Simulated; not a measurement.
# Sb4La2, r2SCAN: a self-consistent calculation at fixed positions

Program: an electronic-structure code (development build), plane waves with its own PAW datasets. The cell is a known structure type with other elements put in, at an estimated volume. It was generated, and needn't be a real material.

## Input

Lengths are in Å, energies in eV and positions fractional. Keys for the starting density, mixing and convergence are left out.

```yaml
crystal:
  lattice:
    - [4.720902, 0.0, 0.0]
    - [0.0, 4.256535, 0.0]
    - [-1.999393, 0.0, 8.65342]
  atoms:
    - { symbol: Sb, position: [0.0491, 0.25, 0.614] }
    - { symbol: Sb, position: [0.9509, 0.75, 0.386] }
    - { symbol: La, position: [0.4108, 0.25, 0.2901] }
    - { symbol: La, position: [0.5892, 0.75, 0.7099] }
    - { symbol: Sb, position: [0.8006, 0.25, 0.0156] }
    - { symbol: Sb, position: [0.1994, 0.75, 0.9844] }
kpoints:
  mp_grid: { grid: [4, 4, 2], shift: [0.5, 0.5, 0.5] }
magnetization:
  spin_polarized: false
scf:
  occupations: { method: fermi_dirac }
  lower_state_search: "off"
hamiltonian:
  pseudopotentials: { kind: paw }
  xc: r2scan
basis:
  ecutwfc: 500
```

## Result

- Free energy: -38531.3848 eV per cell, -6421.8975 eV per atom (its zero depends on the PAW datasets)
- Energy extrapolated to zero smearing: -38531.3238 eV per cell
- Valence electrons: 82
- k-points at the start of the run: 8
- Spin: not polarised

Electrons near each atom are the smooth valence density's integral over a sphere (radii in Å: Sb 1.40, La 1.40). The spheres may overlap, only waves up to 11 Å⁻¹ are summed, and the values aren't ionic charges.

| Atom | Electrons |
|---|---|
| Sb 1 | 13.22 |
| Sb 2 | 13.22 |
| La 3 | 8.22 |
| La 4 | 8.22 |
| Sb 5 | 13.15 |
| Sb 6 | 13.15 |

Long-wave Fourier components of the smooth valence density, as its integral over the cell times exp(-iG·r), in electrons:

| h k l | d, Å | Re | Im |
|---|---|---|---|
| 0 0 1 | 8.653 | 2.01 | 0.00 |
| 1 0 0 | 4.600 | 18.0 | 0.00 |
| 1 0 -1 | 4.503 | -6.52 | 0.00 |
| 0 0 2 | 4.327 | 14.0 | 0.00 |
| 0 1 1 | 3.820 | 1.03 | 0.00 |
| 0 1 -1 | 3.820 | -1.03 | 0.00 |
| 1 0 1 | 3.729 | -5.73 | 0.00 |
| 1 0 -2 | 3.579 | 16.2 | 0.00 |
| 1 1 0 | 3.124 | 7.46 | 0.00 |
| 1 -1 0 | 3.124 | -7.46 | 0.00 |
| 1 1 -1 | 3.093 | 4.94 | 0.00 |
| 1 -1 -1 | 3.093 | -4.94 | 0.00 |
| 0 1 2 | 3.034 | -17.5 | 0.00 |
| 0 1 -2 | 3.034 | 17.5 | 0.00 |

This state isn't known to be the ground state.
